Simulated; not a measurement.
# TiS2Li, a composed functional: a self-consistent calculation at fixed positions

Program: an electronic-structure code (development build), plane waves with its own PAW datasets. The cell is strained, with displaced atoms. It was generated, and needn't be a real material.

## Input

Lengths are in Å, energies in eV and positions fractional. Keys for the starting density, mixing and convergence are left out.

```yaml
crystal:
  lattice:
    - [3.461024, -0.011905, 0.02999]
    - [-1.740822, 2.910871, 0.023005]
    - [0.050151, 0.073376, 5.594359]
  atoms:
    - { symbol: Ti, position: [0.970363, 0.988507, 0.014793], spin: 1.0 }
    - { symbol: S, position: [0.365977, 0.677274, 0.234407] }
    - { symbol: S, position: [0.672245, 0.314855, 0.738953] }
    - { symbol: Li, position: [0.036213, 0.026875, 0.473505] }
kpoints:
  mp_grid: { grid: [6, 6, 3], shift: [0, 0, 0] }
magnetization:
  spin_polarized: true
scf:
  occupations: { method: methfessel_paxton, width: 0.0318 }
hamiltonian:
  pseudopotentials: { kind: paw }
  xc: { preset: r2scan0, exx: 0.338 }
basis:
  ecutwfc: 500
```

## Result

- Free energy: -4524.6506 eV per cell, -1131.1626 eV per atom (its zero depends on the PAW datasets)
- Energy extrapolated to zero smearing: -4524.6506 eV per cell
- Valence electrons: 27
- k-points at the start of the run: 56
- Spin: collinear
- Total spin moment of the cell: about 1.0 μB

Electrons near each atom are the smooth valence density's integral over a sphere (radii in Å: Ti 1.40, S 1.32, Li 1.40). The spheres may overlap, only waves up to 11 Å⁻¹ are summed, and the values aren't ionic charges. The spin moments are the program's own, from other spheres that don't overlap.

| Atom | Electrons | Spin moment, μB |
|---|---|---|
| Ti 1 | 11.28 | 0.69 |
| S 2 | 5.79 | 0.01 |
| S 3 | 5.55 | 0.00 |
| Li 4 | 3.29 | 0.01 |

Long-wave Fourier components of the smooth valence density, as its integral over the cell times exp(-iG·r), in electrons:

| h k l | d, Å | Re | Im |
|---|---|---|---|
| 0 0 1 | 5.592 | 7.68 | -1.27 |
| 1 -1 0 | 2.982 | 6.40 | 1.15 |
| 1 0 0 | 2.963 | 5.89 | 1.29 |
| 0 1 0 | 2.904 | 6.75 | 0.17 |
| 0 0 2 | 2.796 | 3.66 | -1.47 |
| 1 0 1 | 2.650 | 1.25 | 0.87 |
| 1 -1 1 | 2.634 | 8.32 | -0.28 |
| 1 -1 -1 | 2.630 | 1.10 | 2.60 |
| 0 1 1 | 2.606 | 8.31 | 0.27 |
| 1 0 -1 | 2.588 | 7.72 | 1.77 |
| 0 1 -1 | 2.550 | 1.08 | 1.83 |
| 1 0 2 | 2.063 | 7.40 | 0.27 |
| 1 -1 2 | 2.042 | 7.31 | 0.00 |
| 0 1 2 | 2.041 | 7.16 | -0.20 |

This state isn't known to be the ground state. A hybrid can settle in a wrong state on a partly filled d or f shell, so these values are doubtful.
